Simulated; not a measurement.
# Ni4SnN, r2SCAN with spin-orbit coupling: a self-consistent calculation at fixed positions

Program: an electronic-structure code (development build), plane waves with its own PAW datasets. The cell is a known structure type with other elements put in, at an estimated volume. It was generated, and needn't be a real material.

## Input

Lengths are in Å, energies in eV and positions fractional. Keys for the starting density, mixing and convergence are left out.

```yaml
crystal:
  lattice:
    - [0.0, 3.278639, 3.278639]
    - [3.278639, 0.0, 3.278639]
    - [3.278639, 3.278639, 0.0]
  atoms:
    - { symbol: Ni, position: [0.625, 0.625, 0.625] }
    - { symbol: Ni, position: [0.125, 0.625, 0.625] }
    - { symbol: Ni, position: [0.625, 0.625, 0.125] }
    - { symbol: Ni, position: [0.625, 0.125, 0.625] }
    - { symbol: Sn, position: [0.0, 0.0, 0.0] }
    - { symbol: "N", position: [0.25, 0.25, 0.25] }
kpoints:
  mp_grid: { grid: [5, 5, 5], shift: [0.0, 0.0, 0.0] }
magnetization:
  noncollinear: true
  spin_orbit: true
scf:
  occupations: { method: fermi_dirac }
hamiltonian:
  pseudopotentials: { kind: paw_fr }
  xc: r2scan
basis:
  ecutwfc: 500
```

## Result

- Free energy: -29782.9205 eV per cell, -4963.8201 eV per atom (its zero depends on the PAW datasets)
- Energy extrapolated to zero smearing: -29782.7928 eV per cell
- Valence electrons: 91
- k-points at the start of the run: 10
- Spin: spinor wavefunctions, with every site's spin moment under 0.01 μB

Electrons near each atom are the smooth valence density's integral over a sphere (radii in Å: Ni 1.38, Sn 1.40, N 1.02). The spheres may overlap, only waves up to 11 Å⁻¹ are summed, and the values aren't ionic charges.

| Atom | Electrons |
|---|---|
| Ni 1 | 18.07 |
| Ni 2 | 18.07 |
| Ni 3 | 18.07 |
| Ni 4 | 18.07 |
| Sn 5 | 12.31 |
| N 6 | 4.36 |

Long-wave Fourier components of the smooth valence density, as its integral over the cell times exp(-iG·r), in electrons:

| h k l | d, Å | Re | Im |
|---|---|---|---|
| 0 0 1 | 3.786 | -11.5 | 17.3 |
| 0 1 0 | 3.786 | -11.5 | 17.3 |
| 1 0 0 | 3.786 | -11.5 | 17.3 |
| 1 1 1 | 3.786 | -11.5 | -17.3 |
| 0 1 1 | 3.279 | 5.14 | 0.00 |
| 1 0 1 | 3.279 | 5.14 | 0.00 |
| 1 1 0 | 3.279 | 5.14 | 0.00 |
| 0 1 -1 | 2.318 | 8.79 | 0.00 |
| 1 0 -1 | 2.318 | 8.79 | 0.00 |
| 1 1 2 | 2.318 | 8.79 | 0.00 |
| 1 2 1 | 2.318 | 8.79 | 0.00 |
| 1 -1 0 | 2.318 | 8.79 | 0.00 |
| 2 1 1 | 2.318 | 8.79 | 0.00 |
| 0 1 2 | 1.977 | 19.8 | 16.6 |

A later search on this cell and these settings reached a lower state, so the state above isn't the ground state.
